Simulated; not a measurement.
# Ca4Rh4Sn4H4, PBEsol: a self-consistent calculation at fixed positions

Program: an electronic-structure code (development build), plane waves with its own PAW datasets. The cell is a known structure type with other elements put in, at an estimated volume. It was generated, and needn't be a real material.

## Input

Lengths are in Å, energies in eV and positions fractional. Keys for the starting density, mixing and convergence are left out.

```yaml
crystal:
  lattice:
    - [4.23838352, 0.0, 0.0]
    - [0.0, 4.23838352, 0.0]
    - [0.0, 0.0, 16.44626366]
  atoms:
    - { symbol: Ca, position: [0.25, 0.25, 0.077365] }
    - { symbol: Ca, position: [0.25, 0.25, 0.577365] }
    - { symbol: Ca, position: [0.75, 0.75, 0.422635] }
    - { symbol: Ca, position: [0.75, 0.75, 0.922635] }
    - { symbol: Rh, position: [0.75, 0.25, 0.25] }
    - { symbol: Rh, position: [0.75, 0.25, 0.75] }
    - { symbol: Rh, position: [0.25, 0.75, 0.25] }
    - { symbol: Rh, position: [0.25, 0.75, 0.75] }
    - { symbol: Sn, position: [0.25, 0.25, 0.327205] }
    - { symbol: Sn, position: [0.25, 0.25, 0.827205] }
    - { symbol: Sn, position: [0.75, 0.75, 0.172795] }
    - { symbol: Sn, position: [0.75, 0.75, 0.672795] }
    - { symbol: H, position: [0.75, 0.25, 0.0] }
    - { symbol: H, position: [0.75, 0.25, 0.5] }
    - { symbol: H, position: [0.25, 0.75, 0.0] }
    - { symbol: H, position: [0.25, 0.75, 0.5] }
kpoints:
  mp_grid: { grid: [4, 4, 2], shift: [0.0, 0.0, 0.0] }
magnetization:
  spin_polarized: false
scf:
  occupations: { method: fermi_dirac }
hamiltonian:
  pseudopotentials: { kind: paw }
  xc: pbesol
basis:
  ecutwfc: 420
```

## Result

- Free energy: -56399.3486 eV per cell, -3524.9593 eV per atom (its zero depends on the PAW datasets)
- Energy extrapolated to zero smearing: -56399.2801 eV per cell
- Valence electrons: 168
- k-points at the start of the run: 12
- Spin: not polarised

Electrons near each atom are the smooth valence density's integral over a sphere (radii in Å: Ca 1.40, Rh 1.40, Sn 1.40, H 0.66). The spheres may overlap, only waves up to 11 Å⁻¹ are summed, and the values aren't ionic charges.

| Atom | Electrons |
|---|---|
| Ca 1 | 8.37 |
| Ca 2 | 8.37 |
| Ca 3 | 8.37 |
| Ca 4 | 8.37 |
| Rh 5 | 16.59 |
| Rh 6 | 16.59 |
| Rh 7 | 16.59 |
| Rh 8 | 16.59 |
| Sn 9 | 12.74 |
| Sn 10 | 12.74 |
| Sn 11 | 12.74 |
| Sn 12 | 12.74 |
| H 13 | 0.60 |
| H 14 | 0.60 |
| H 15 | 0.60 |
| H 16 | 0.60 |

Long-wave Fourier components of the smooth valence density, as its integral over the cell times exp(-iG·r), in electrons:

| h k l | d, Å | Re | Im |
|---|---|---|---|
| 0 0 2 | 8.223 | -68.6 | 0.00 |
| 0 0 4 | 4.112 | 31.3 | 0.00 |
| 0 1 2 | 3.767 | 10.2 | 0.00 |
| 0 1 -2 | 3.767 | -10.2 | 0.00 |
| 1 0 2 | 3.767 | 10.2 | 0.00 |
| 1 0 -2 | 3.767 | -10.2 | 0.00 |
| 1 1 0 | 2.997 | -8.97 | 0.00 |
| 1 -1 0 | 2.997 | 8.97 | 0.00 |
| 0 1 4 | 2.951 | -50.4 | 0.00 |
| 0 1 -4 | 2.951 | 50.4 | 0.00 |
| 1 0 4 | 2.951 | -50.4 | 0.00 |
| 1 0 -4 | 2.951 | 50.4 | 0.00 |
| 1 1 2 | 2.816 | -32.2 | 0.00 |
| 1 1 -2 | 2.816 | -32.2 | 0.00 |

This state isn't known to be the ground state.
